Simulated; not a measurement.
# OCSF4, PBE: a self-consistent calculation at fixed positions

Program: an electronic-structure code (development build), plane waves with its own PAW datasets. The system is an isolated atom, molecule or cluster in a periodic box.

## Input

Lengths are in Å, energies in eV and positions fractional. Keys for the starting density, mixing and convergence are left out.

```yaml
crystal:
  lattice:
    - [10.333822, 0.0, 0.0]
    - [0.0, 11.353366, 0.0]
    - [0.0, 0.0, 9.658379]
  atoms:
    - { symbol: O, position: [0.53757749, 0.55160783, 0.402563892] }
    - { symbol: C, position: [0.445521544, 0.587238258, 0.496487777] }
    - { symbol: S, position: [0.634582209, 0.44359648, 0.476012054] }
    - { symbol: F, position: [0.370095825, 0.667397093, 0.437981828] }
    - { symbol: F, position: [0.365417791, 0.499846583, 0.53398782] }
    - { symbol: F, position: [0.499501759, 0.63130595, 0.60902728] }
    - { symbol: F, position: [0.577549129, 0.332602907, 0.39097272] }
kpoints:
  mp_grid: { grid: [1, 1, 1], shift: [0.0, 0.0, 0.0] }
magnetization:
  spin_polarized: false
scf:
  occupations: { method: fermi_dirac }
  lower_state_search: "off"
hamiltonian:
  pseudopotentials: { kind: paw }
  xc: pbe
basis:
  ecutwfc: 420
```

## Result

- Free energy: -4949.6524 eV per cell, -707.0932 eV per atom (its zero depends on the PAW datasets)
- Energy extrapolated to zero smearing: -4949.6524 eV per cell
- Valence electrons: 44
- k-points at the start of the run: 1
- Spin: not polarised

Electrons near each atom are the smooth valence density's integral over a sphere (radii in Å: O 0.95, C 1.06, S 1.32, F 0.96). The spheres may overlap, only waves up to 11 Å⁻¹ are summed, and the values aren't ionic charges.

| Atom | Electrons |
|---|---|
| O 1 | 5.88 |
| C 2 | 6.18 |
| S 3 | 6.03 |
| F 4 | 6.88 |
| F 5 | 6.87 |
| F 6 | 6.89 |
| F 7 | 6.74 |

Long-wave Fourier components of the smooth valence density, as its integral over the cell times exp(-iG·r), in electrons:

| h k l | d, Å | Re | Im |
|---|---|---|---|
| 0 1 0 | 11.353 | -32.3 | 6.93 |
| 1 0 0 | 10.334 | -35.0 | -2.75 |
| 0 0 1 | 9.658 | -37.3 | -5.44 |
| 1 1 0 | 7.642 | 34.0 | -3.98 |
| 1 -1 0 | 7.642 | 17.0 | 8.11 |
| 0 1 1 | 7.356 | 24.0 | -3.23 |
| 0 1 -1 | 7.356 | 31.5 | -9.18 |
| 1 0 1 | 7.056 | 31.8 | 7.42 |
| 1 0 -1 | 7.056 | 26.7 | -0.64 |
| 1 1 1 | 5.993 | -27.3 | -2.73 |
| 1 1 -1 | 5.993 | -30.4 | 8.37 |
| 1 -1 1 | 5.993 | -20.5 | -6.93 |
| 1 -1 -1 | 5.993 | -8.07 | -8.70 |
| 0 2 0 | 5.677 | 8.68 | -9.57 |

This state isn't known to be the ground state.
